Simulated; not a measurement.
# SrSb2Cu4, LDA: a self-consistent calculation at fixed positions

Program: an electronic-structure code (development build), plane waves with its own PAW datasets. The cell is a known structure type with other elements put in, then strained and with its atoms displaced. It was generated, and needn't be a real material.

## Input

Lengths are in Å, energies in eV and positions fractional. Keys for the starting density, mixing and convergence are left out.

```yaml
crystal:
  lattice:
    - [2.131784, 3.719041, 0.007397]
    - [-2.120674, 3.712627, 0.027973]
    - [-0.041974, -2.439241, 8.12656]
  atoms:
    - { symbol: Sr, position: [0.989551, 0.035704, 0.998459] }
    - { symbol: Sb, position: [0.267876, 0.256693, 0.724809] }
    - { symbol: Sb, position: [0.774898, 0.717284, 0.245164] }
    - { symbol: Cu, position: [0.180587, 0.116484, 0.433855] }
    - { symbol: Cu, position: [0.860619, 0.870086, 0.583778] }
    - { symbol: Cu, position: [0.421642, 0.424563, 0.304135] }
    - { symbol: Cu, position: [0.556431, 0.547696, 0.68272] }
kpoints:
  mp_grid: { grid: [5, 5, 3], shift: [0.5, 0.0, 0.0] }
magnetization:
  spin_polarized: false
scf:
  occupations: { method: fermi_dirac }
  lower_state_search: "off"
hamiltonian:
  pseudopotentials: { kind: paw }
  xc: lda
basis:
  ecutwfc: 420
```

## Result

- Free energy: -42339.9250 eV per cell, -6048.5607 eV per atom (its zero depends on the PAW datasets)
- Energy extrapolated to zero smearing: -42339.8947 eV per cell
- Valence electrons: 116
- k-points at the start of the run: 38
- Spin: not polarised

Electrons near each atom are the smooth valence density's integral over a sphere (radii in Å: Sr 1.40, Sb 1.40, Cu 1.40). The spheres may overlap, only waves up to 11 Å⁻¹ are summed, and the values aren't ionic charges.

| Atom | Electrons |
|---|---|
| Sr 1 | 8.11 |
| Sb 2 | 13.56 |
| Sb 3 | 13.40 |
| Cu 4 | 18.68 |
| Cu 5 | 18.68 |
| Cu 6 | 18.77 |
| Cu 7 | 18.90 |

Long-wave Fourier components of the smooth valence density, as its integral over the cell times exp(-iG·r), in electrons:

| h k l | d, Å | Re | Im |
|---|---|---|---|
| 0 0 1 | 8.138 | -39.0 | 1.14 |
| 0 0 2 | 4.069 | -19.7 | -8.05 |
| 1 1 -1 | 3.668 | -0.31 | -5.48 |
| 1 0 0 | 3.652 | -5.82 | -3.85 |
| 0 1 0 | 3.652 | -3.59 | -3.09 |
| 1 1 0 | 3.564 | 0.16 | 4.10 |
| 1 0 -1 | 3.541 | 5.39 | 5.74 |
| 0 1 -1 | 3.516 | -2.77 | -1.02 |
| 0 1 1 | 3.174 | -5.55 | 2.60 |
| 1 1 -2 | 3.161 | -4.79 | -5.86 |
| 1 0 1 | 3.156 | -3.14 | 4.22 |
| 1 1 1 | 2.970 | 8.17 | 2.75 |
| 1 0 -2 | 2.952 | 6.45 | -0.30 |
| 0 1 -2 | 2.924 | 16.3 | -2.12 |

This state isn't known to be the ground state.
